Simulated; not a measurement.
# CsYb2F7, PBEsol +U: a self-consistent calculation at fixed positions

Program: an electronic-structure code (development build), plane waves with its own PAW datasets. The cell is a known structure type with other elements put in, at an estimated volume. It was generated, and needn't be a real material.

## Input

Lengths are in Å, energies in eV and positions fractional. Keys for the starting density, mixing and convergence are left out.

```yaml
crystal:
  lattice:
    - [6.73038038, 0.0, 0.0]
    - [0.0, 4.34773473, 0.0]
    - [-2.90212624, 0.0, 5.96608856]
  atoms:
    - { symbol: Cs, position: [0.5, 0.5, 0.0], spin: 0.0 }
    - { symbol: Yb, position: [0.1922, 0.0, 0.3088], spin: 1.0 }
    - { symbol: Yb, position: [0.8078, 0.0, 0.6912], spin: -1.0 }
    - { symbol: F, position: [0.543, 0.0, 0.329], spin: 0.0 }
    - { symbol: F, position: [0.457, 0.0, 0.671], spin: 0.0 }
    - { symbol: F, position: [0.1674, 0.0, 0.9546], spin: 0.0 }
    - { symbol: F, position: [0.8326, 0.0, 0.0454], spin: 0.0 }
    - { symbol: F, position: [0.2112, 0.5, 0.2932], spin: 0.0 }
    - { symbol: F, position: [0.7888, 0.5, 0.7068], spin: 0.0 }
    - { symbol: F, position: [0.0, 0.8928, 0.5], spin: 0.0 }
kpoints:
  mp_grid: { grid: [3, 4, 3], shift: [0.5, 0.5, 0.0] }
magnetization:
  spin_polarized: true
scf:
  occupations: { method: gaussian, width: 0.1926 }
hamiltonian:
  pseudopotentials: { kind: paw }
  xc: pbesol
  hubbard:
    projectors: all-electron-ortho-atomic
    sites:
      - { species: Yb, l: f, u_eff: 5.99 }
      - { species: F, l: p, u_eff: 0.0 }
    v: [{ species: [Yb, F], l: [f, p], v: 1.45, r_cut: 2.619 }]
basis:
  ecutwfc: 420
```

## Result

- Free energy: -38556.7828 eV per cell, -3855.6783 eV per atom (its zero depends on the PAW datasets)
- Energy extrapolated to zero smearing: -38556.7828 eV per cell
- Valence electrons: 106
- k-points at the start of the run: 18
- Spin: collinear
- Total spin moment of the cell: about 0.0 μB

Electrons near each atom are the smooth valence density's integral over a sphere (radii in Å: Cs 1.40, Yb 1.40, F 0.96). The spheres may overlap, only waves up to 11 Å⁻¹ are summed, and the values aren't ionic charges. The spin moments are the program's own, from other spheres that don't overlap.

| Atom | Electrons | Spin moment, μB |
|---|---|---|
| Cs 1 | 6.70 | 0.00 |
| Yb 2 | 21.93 | 0.96 |
| Yb 3 | 21.93 | -0.96 |
| F 4 | 6.70 | 0.00 |
| F 5 | 6.70 | 0.00 |
| F 6 | 6.70 | 0.00 |
| F 7 | 6.70 | 0.00 |
| F 8 | 6.72 | 0.01 |
| F 9 | 6.72 | -0.01 |
| F 10 | 6.71 | 0.00 |

Long-wave Fourier components of the smooth valence density, as its integral over the cell times exp(-iG·r), in electrons:

| h k l | d, Å | Re | Im |
|---|---|---|---|
| 1 0 0 | 6.052 | 11.9 | 0.00 |
| 0 0 1 | 5.966 | -12.3 | 0.00 |
| 1 0 -1 | 5.665 | 35.4 | 0.00 |
| 0 1 0 | 4.348 | 51.0 | 4.01 |
| 1 0 1 | 3.544 | -40.3 | 0.00 |
| 1 1 0 | 3.531 | 12.8 | 3.76 |
| 1 -1 0 | 3.531 | 12.8 | -3.76 |
| 0 1 1 | 3.514 | -12.4 | -3.75 |
| 0 1 -1 | 3.514 | -12.4 | -3.75 |
| 1 1 -1 | 3.449 | 20.4 | -3.74 |
| 1 -1 -1 | 3.449 | 20.4 | 3.74 |
| 2 0 -1 | 3.355 | 28.5 | 0.00 |
| 1 0 -2 | 3.311 | -28.5 | 0.00 |
| 2 0 0 | 3.026 | -21.7 | 0.00 |

This state isn't known to be the ground state.
